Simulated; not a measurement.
# Ag2Eu2, PBE: a self-consistent calculation at fixed positions

Program: an electronic-structure code (development build), plane waves with its own PAW datasets. The cell is a known structure type with other elements put in, at an estimated volume. It was generated, and needn't be a real material.

## Input

Lengths are in Å, energies in eV and positions fractional. Keys for the starting density, mixing and convergence are left out.

```yaml
crystal:
  lattice:
    - [3.7428501, 0.0, 3.7428501]
    - [0.0, 3.7428501, 0.0]
    - [3.7428501, 0.0, -3.7428501]
  atoms:
    - { symbol: Ag, position: [0.0, 0.0, 0.0] }
    - { symbol: Ag, position: [0.5, 0.0, 0.5] }
    - { symbol: Eu, position: [0.0, 0.5, 0.5] }
    - { symbol: Eu, position: [0.5, 0.5, 0.0] }
kpoints:
  mp_grid: { grid: [4, 5, 4], shift: [0.0, 0.5, 0.0] }
magnetization:
  spin_polarized: true
scf:
  occupations: { method: fermi_dirac }
hamiltonian:
  pseudopotentials: { kind: paw }
  xc: pbe
basis:
  ecutwfc: 420
```

## Result

- Free energy: -32715.3960 eV per cell, -8178.8490 eV per atom (its zero depends on the PAW datasets)
- Energy extrapolated to zero smearing: -32715.3025 eV per cell
- Valence electrons: 72
- k-points at the start of the run: 18
- Spin: collinear
- Total spin moment of the cell: about 14.3 μB

Electrons near each atom are the smooth valence density's integral over a sphere (radii in Å: Ag 1.40, Eu 1.40). The spheres may overlap, only waves up to 11 Å⁻¹ are summed, and the values aren't ionic charges. The spin moments are the program's own, from other spheres that don't overlap.

| Atom | Electrons | Spin moment, μB |
|---|---|---|
| Ag 1 | 18.07 | 0.05 |
| Ag 2 | 18.07 | 0.05 |
| Eu 3 | 14.80 | 6.82 |
| Eu 4 | 14.80 | 6.82 |

Long-wave Fourier components of the smooth valence density, as the integral over the cell of the density times exp(-iG·r), in electrons:

| h k l | d, Å | Re | Im |
|---|---|---|---|
| 0 1 0 | 3.743 | 6.09 | 0.00 |
| 1 0 1 | 3.743 | 6.07 | 0.00 |
| 1 0 -1 | 3.743 | 6.07 | 0.00 |
| 0 0 2 | 2.647 | 40.0 | 0.00 |
| 1 1 1 | 2.647 | 40.0 | 0.00 |
| 1 1 -1 | 2.647 | 40.0 | 0.00 |
| 1 -1 1 | 2.647 | 40.0 | 0.00 |
| 1 -1 -1 | 2.647 | 40.0 | 0.00 |
| 2 0 0 | 2.647 | 40.0 | 0.00 |
| 0 1 2 | 2.161 | 4.67 | 0.00 |
| 0 1 -2 | 2.161 | 4.67 | 0.00 |
| 2 1 0 | 2.161 | 4.67 | 0.00 |
| 2 -1 0 | 2.161 | 4.67 | 0.00 |
| 0 2 0 | 1.871 | 25.8 | 0.00 |

This state isn't known to be the ground state.
